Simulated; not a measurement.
# Ir3Ho, PBE: a self-consistent calculation at fixed positions

Program: an electronic-structure code (development build), plane waves with its own PAW datasets. The cell is a known structure type with other elements put in, then strained and with its atoms displaced. It was generated, and needn't be a real material.

## Input

Lengths are in Å, energies in eV and positions fractional. Keys for the starting density, mixing and convergence are left out.

```yaml
crystal:
  lattice:
    - [4.120472, -0.043644, -0.006183]
    - [-0.043644, 4.075154, 0.007909]
    - [-0.006183, 0.007909, 4.078963]
  atoms:
    - { symbol: Ir, position: [0.006054, 0.50251, 0.471893] }
    - { symbol: Ir, position: [0.503137, 0.995083, 0.446965] }
    - { symbol: Ir, position: [0.462511, 0.520239, 0.953707] }
    - { symbol: Ho, position: [0.010155, 0.991272, 0.006961] }
kpoints:
  mp_grid: { grid: [5, 5, 5], shift: [0.0, 0.0, 0.0] }
magnetization:
  spin_polarized: false
scf:
  occupations: { method: fermi_dirac }
  lower_state_search: "off"
hamiltonian:
  pseudopotentials: { kind: paw }
  xc: pbe
basis:
  ecutwfc: 420
```

## Result

- Free energy: -47123.6274 eV per cell, -11780.9069 eV per atom (its zero depends on the PAW datasets)
- Energy extrapolated to zero smearing: -47123.2935 eV per cell
- Valence electrons: 72
- k-points at the start of the run: 63
- Spin: not polarised

Electrons near each atom are the smooth valence density's integral over a sphere (radii in Å: Ir 1.40, Ho 1.40). The spheres may overlap, only waves up to 11 Å⁻¹ are summed, and the values aren't ionic charges.

| Atom | Electrons |
|---|---|
| Ir 1 | 15.91 |
| Ir 2 | 15.91 |
| Ir 3 | 15.91 |
| Ho 4 | 19.35 |

Long-wave Fourier components of the smooth valence density, as its integral over the cell times exp(-iG·r), in electrons:

| h k l | d, Å | Re | Im |
|---|---|---|---|
| 1 0 0 | 4.120 | 3.95 | -4.24 |
| 0 0 1 | 4.079 | 3.99 | -3.45 |
| 0 1 0 | 4.074 | 3.72 | 3.08 |
| 1 -1 0 | 2.928 | 2.92 | 2.57 |
| 1 0 -1 | 2.903 | 3.27 | -1.02 |
| 1 0 1 | 2.894 | 4.48 | -4.63 |
| 0 1 1 | 2.888 | 4.27 | -3.30 |
| 0 1 -1 | 2.877 | 4.65 | 6.21 |
| 1 1 0 | 2.867 | 3.59 | 1.32 |
| 1 -1 -1 | 2.384 | 33.0 | -4.60 |
| 1 -1 1 | 2.373 | 31.5 | 5.98 |
| 1 1 1 | 2.346 | 32.0 | 5.67 |
| 1 1 -1 | 2.345 | 32.4 | -4.95 |
| 2 0 0 | 2.060 | 26.8 | 0.77 |

This state isn't known to be the ground state.
